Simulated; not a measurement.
# B2Os3Ce, PBE: a self-consistent calculation at fixed positions

Program: an electronic-structure code (development build), plane waves with its own PAW datasets. The cell is a known structure type with other elements put in, at an estimated volume. It was generated, and needn't be a real material.

## Input

Lengths are in Å, energies in eV and positions fractional. Keys for the starting density, mixing and convergence are left out.

```yaml
crystal:
  lattice:
    - [5.63052402, 0.0, 0.0]
    - [-2.81526201, 4.87617829, 0.0]
    - [0.0, 0.0, 3.16258891]
  atoms:
    - { symbol: B, position: [0.3333, 0.6667, 0.0] }
    - { symbol: B, position: [0.6666, 0.3333, 0.0] }
    - { symbol: Os, position: [0.5, 0.0, 0.5], spin: 2.0 }
    - { symbol: Os, position: [0.5, 0.5, 0.5], spin: -2.0 }
    - { symbol: Os, position: [0.0, 0.5, 0.5], spin: 2.0 }
    - { symbol: Ce, position: [0.0, 0.0, 0.0], spin: -1.0 }
kpoints:
  mp_grid: { grid: [4, 4, 6], shift: [0.0, 0.0, 0.0] }
magnetization:
  spin_polarized: true
scf:
  occupations: { method: fermi_dirac, width: 0.0182 }
hamiltonian:
  pseudopotentials: { kind: paw }
  xc: pbe
basis:
  ecutwfc: 420
```

## Result

- Free energy: -41042.8758 eV per cell, -6840.4793 eV per atom (its zero depends on the PAW datasets)
- Energy extrapolated to zero smearing: -41042.8720 eV per cell
- Valence electrons: 66
- k-points at the start of the run: 40
- Spin: collinear, with every site's spin moment under 0.01 μB

Electrons near each atom are the smooth valence density's integral over a sphere (radii in Å: B 1.15, Os 1.40, Ce 1.40). The spheres may overlap, only waves up to 11 Å⁻¹ are summed, and the values aren't ionic charges.

| Atom | Electrons |
|---|---|
| B 1 | 3.07 |
| B 2 | 3.07 |
| Os 3 | 15.00 |
| Os 4 | 14.99 |
| Os 5 | 14.99 |
| Ce 6 | 9.39 |

Long-wave Fourier components of the smooth valence density, as the integral over the cell of the density times exp(-iG·r), in electrons:

| h k l | d, Å | Re | Im |
|---|---|---|---|
| 0 1 0 | 4.876 | -6.85 | 0.00 |
| 1 0 0 | 4.876 | -6.85 | 0.00 |
| 1 -1 0 | 4.876 | -6.85 | 0.00 |
| 0 0 1 | 3.163 | -20.7 | 0.00 |
| 1 1 0 | 2.815 | -2.21 | 0.00 |
| 1 -2 0 | 2.815 | -2.21 | 0.00 |
| 2 -1 0 | 2.815 | -2.21 | 0.00 |
| 0 1 1 | 2.653 | 10.3 | 0.00 |
| 0 1 -1 | 2.653 | 10.3 | 0.00 |
| 1 0 1 | 2.653 | 10.3 | 0.00 |
| 1 0 -1 | 2.653 | 10.3 | 0.00 |
| 1 -1 1 | 2.653 | 10.3 | 0.00 |
| 1 -1 -1 | 2.653 | 10.3 | 0.00 |
| 0 2 0 | 2.438 | 22.9 | 0.00 |

This state isn't known to be the ground state. An open f shell has many self-consistent states, and a run often ends in a higher one.
